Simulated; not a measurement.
# V2C2, r2SCAN: a self-consistent calculation at fixed positions

Program: an electronic-structure code (development build), plane waves with its own PAW datasets. The cell is strained, with displaced atoms. It was generated, and needn't be a real material.

## Input

Lengths are in Å, energies in eV and positions fractional. Keys for the starting density, mixing and convergence are left out.

```yaml
crystal:
  lattice:
    - [-2.160208, 0.028631, 2.183295]
    - [2.163035, -0.019444, 2.186121]
    - [-0.048076, 4.314398, 0.009187]
  atoms:
    - { symbol: V, position: [0.98241, 0.021545, 0.979588] }
    - { symbol: V, position: [0.540165, 0.547361, 0.508371] }
    - { symbol: C, position: [0.027242, 0.031006, 0.4438] }
    - { symbol: C, position: [0.462954, 0.420734, 0.008462] }
kpoints:
  mp_grid: { grid: [6, 6, 4], shift: [0.0, 0.0, 0.0] }
magnetization:
  spin_polarized: false
scf:
  occupations: { method: fermi_dirac }
  lower_state_search: "off"
hamiltonian:
  pseudopotentials: { kind: paw }
  xc: r2scan
basis:
  ecutwfc: 500
```

## Result

- Free energy: -6338.1295 eV per cell, -1584.5324 eV per atom (its zero depends on the PAW datasets)
- Energy extrapolated to zero smearing: -6338.0781 eV per cell
- Valence electrons: 34
- k-points at the start of the run: 76
- Spin: not polarised

Electrons near each atom are the smooth valence density's integral over a sphere (radii in Å: V 1.40, C 1.06). The spheres may overlap, only waves up to 11 Å⁻¹ are summed, and the values aren't ionic charges.

| Atom | Electrons |
|---|---|
| V 1 | 12.80 |
| V 2 | 12.49 |
| C 3 | 3.85 |
| C 4 | 3.89 |

Long-wave Fourier components of the smooth valence density, as the integral over the cell of the density times exp(-iG·r), in electrons:

| h k l | d, Å | Re | Im |
|---|---|---|---|
| 0 0 1 | 4.314 | 0.12 | 0.59 |
| 0 1 0 | 3.075 | 0.57 | -0.36 |
| 1 0 0 | 3.071 | 0.26 | 2.07 |
| 1 0 1 | 2.524 | 10.1 | -1.19 |
| 0 1 -1 | 2.519 | 10.7 | -3.68 |
| 0 1 1 | 2.489 | 10.3 | -3.69 |
| 1 0 -1 | 2.480 | 10.6 | -1.12 |
| 1 1 0 | 2.185 | 14.0 | -2.94 |
| 1 -1 0 | 2.161 | 14.9 | 1.42 |
| 0 0 2 | 2.157 | 14.6 | 1.69 |
| 1 1 1 | 1.952 | 0.66 | 4.35 |
| 1 -1 1 | 1.950 | -0.33 | 1.26 |
| 1 1 -1 | 1.946 | 0.54 | 3.31 |
| 1 -1 -1 | 1.915 | 0.05 | 0.21 |

This state isn't known to be the ground state.
